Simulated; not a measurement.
# Rh4Sn4, a composed functional: a self-consistent calculation at fixed positions

Program: an electronic-structure code (development build), plane waves with its own PAW datasets. The cell is a known structure type with other elements put in, at an estimated volume. It was generated, and needn't be a real material.

## Input

Lengths are in Å, energies in eV and positions fractional. Keys for the starting density, mixing and convergence are left out.

```yaml
crystal:
  lattice:
    - [6.213592, 0.0, 0.0]
    - [0.0, 5.839776, 0.0]
    - [0.0, 0.0, 3.802919]
  atoms:
    - { symbol: Rh, position: [0.192, 0.01, 0.25] }
    - { symbol: Rh, position: [0.808, 0.99, 0.75] }
    - { symbol: Rh, position: [0.692, 0.49, 0.75] }
    - { symbol: Rh, position: [0.308, 0.51, 0.25] }
    - { symbol: Sn, position: [0.59, 0.195, 0.25] }
    - { symbol: Sn, position: [0.41, 0.805, 0.75] }
    - { symbol: Sn, position: [0.09, 0.305, 0.75] }
    - { symbol: Sn, position: [0.91, 0.695, 0.25] }
kpoints:
  mp_grid: { grid: [2, 2, 3], shift: [0, 0, 0] }
magnetization:
  spin_polarized: false
scf:
  occupations: { method: fermi_dirac }
hamiltonian:
  pseudopotentials: { kind: paw }
  xc:
    exchange: hjs_pbesol
    correlation: pbesol
    exx: { coeff: 0.152, omega: 0.18 }
basis:
  ecutwfc: 420
```

## Result

The hybrid ran on the mesh above. Its free energy and density were then corrected to a 3×3×5 mesh, by adding the change that a PBEsol run showed between the two meshes.

- Free energy: -49264.7670 eV per cell, -6158.0959 eV per atom (its zero depends on the PAW datasets)
- Valence electrons: 124
- k-points at the start of the run: 8
- Spin: not polarised

Electrons near each atom are the smooth valence density's integral over a sphere (radii in Å: Rh 1.40, Sn 1.40). The spheres may overlap, only waves up to 11 Å⁻¹ are summed, and the values aren't ionic charges.

| Atom | Electrons |
|---|---|
| Rh 1 | 16.56 |
| Rh 2 | 16.56 |
| Rh 3 | 16.56 |
| Rh 4 | 16.56 |
| Sn 5 | 12.54 |
| Sn 6 | 12.54 |
| Sn 7 | 12.54 |
| Sn 8 | 12.54 |

Long-wave Fourier components of the smooth valence density, as the integral over the cell of the density times exp(-iG·r), in electrons:

| h k l | d, Å | Re | Im |
|---|---|---|---|
| 1 1 0 | 4.255 | 7.23 | 0.00 |
| 1 -1 0 | 4.255 | 7.23 | 0.00 |
| 1 0 1 | 3.244 | -24.2 | 0.00 |
| 1 0 -1 | 3.244 | 24.2 | 0.00 |
| 2 0 0 | 3.107 | -18.8 | 0.00 |
| 0 2 0 | 2.920 | 17.2 | 0.00 |
| 1 1 1 | 2.836 | 23.6 | 0.00 |
| 1 1 -1 | 2.836 | -23.6 | 0.00 |
| 1 -1 1 | 2.836 | -23.6 | 0.00 |
| 1 -1 -1 | 2.836 | 23.6 | 0.00 |
| 2 1 0 | 2.743 | -27.1 | 0.00 |
| 2 -1 0 | 2.743 | 27.1 | 0.00 |
| 1 2 0 | 2.643 | 5.47 | 0.00 |
| 1 -2 0 | 2.643 | -5.47 | 0.00 |

This state isn't known to be the ground state.
